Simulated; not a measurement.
# Cd2Cl2O4H2Sn2Pt4, r2SCAN: a self-consistent calculation at fixed positions

Program: an electronic-structure code (development build), plane waves with its own PAW datasets. The cell is a stack of two films. It was generated, and needn't be a real material.

## Input

Lengths are in Å, energies in eV and positions fractional. Keys for the starting density, mixing and convergence are left out.

```yaml
crystal:
  lattice:
    - [4.057609, 0.05908, -0.023227]
    - [1.977638, -3.39603, 0.031189]
    - [-0.114643, -0.243949, 19.706887]
  atoms:
    - { symbol: Cd, position: [0.717425, 0.313152, 0.362951] }
    - { symbol: Cd, position: [0.014086, 0.680104, 0.133643] }
    - { symbol: Cl, position: [0.698208, 0.36462, 0.055525] }
    - { symbol: Cl, position: [0.017244, 0.693542, 0.287246] }
    - { symbol: O, position: [0.348596, 0.003085, 0.412068] }
    - { symbol: O, position: [0.384349, 0.99119, 0.178599] }
    - { symbol: H, position: [0.344154, 0.040109, 0.365876] }
    - { symbol: H, position: [0.384098, 0.000112, 0.128383] }
    - { symbol: Sn, position: [0.902641, 0.008815, 0.57413] }
    - { symbol: Sn, position: [0.947588, 0.027008, 0.821252] }
    - { symbol: O, position: [0.246322, 0.378083, 0.694261] }
    - { symbol: O, position: [0.603482, 0.637987, 0.937756] }
    - { symbol: Pt, position: [0.261767, 0.324014, 0.864071] }
    - { symbol: Pt, position: [0.599567, 0.675553, 0.624035] }
    - { symbol: Pt, position: [0.281022, 0.328893, 0.542083] }
    - { symbol: Pt, position: [0.618035, 0.629169, 0.779469] }
kpoints:
  mp_grid: { grid: [5, 5, 1], shift: [0.0, 0.5, 0.5] }
magnetization:
  spin_polarized: false
scf:
  occupations: { method: gaussian, width: 0.0207 }
  lower_state_search: "off"
hamiltonian:
  pseudopotentials: { kind: paw }
  xc: r2scan
basis:
  ecutwfc: 500
```

## Result

- Free energy: -83223.6618 eV per cell, -5201.4789 eV per atom (its zero depends on the PAW datasets)
- Energy extrapolated to zero smearing: -83223.6607 eV per cell
- Valence electrons: 180
- k-points at the start of the run: 13
- Spin: not polarised

Electrons near each atom are the smooth valence density's integral over a sphere (radii in Å: Cd 1.40, Cl 1.28, O 0.95, H 0.66, Sn 1.40, Pt 1.40). The spheres may overlap, only waves up to 11 Å⁻¹ are summed, and the values aren't ionic charges.

| Atom | Electrons |
|---|---|
| Cd 1 | 18.46 |
| Cd 2 | 18.46 |
| Cl 3 | 6.15 |
| Cl 4 | 6.19 |
| O 5 | 5.80 |
| O 6 | 5.74 |
| H 7 | 1.23 |
| H 8 | 1.04 |
| Sn 9 | 13.11 |
| Sn 10 | 13.19 |
| O 11 | 5.33 |
| O 12 | 5.27 |
| Pt 13 | 17.18 |
| Pt 14 | 17.12 |
| Pt 15 | 17.39 |
| Pt 16 | 17.28 |

Long-wave Fourier components of the smooth valence density, as its integral over the cell times exp(-iG·r), in electrons:

| h k l | d, Å | Re | Im |
|---|---|---|---|
| 0 0 1 | 19.701 | -14.9 | 25.8 |
| 0 0 2 | 9.851 | -10.9 | -3.32 |
| 0 0 3 | 6.567 | -26.3 | 3.72 |
| 0 0 4 | 4.925 | -49.5 | -39.2 |
| 0 0 5 | 3.940 | 21.4 | 28.5 |
| 1 0 0 | 3.535 | -2.79 | 5.91 |
| 1 0 -1 | 3.493 | 8.10 | 10.9 |
| 1 0 1 | 3.466 | 13.6 | -17.5 |
| 1 1 0 | 3.446 | -3.31 | -0.19 |
| 0 1 0 | 3.424 | -18.7 | -3.07 |
| 1 1 1 | 3.396 | 8.60 | -1.30 |
| 1 1 -1 | 3.393 | -20.2 | 9.19 |
| 0 1 1 | 3.387 | -5.56 | 8.63 |
| 0 1 -1 | 3.359 | -6.59 | 21.9 |

This state isn't known to be the ground state.
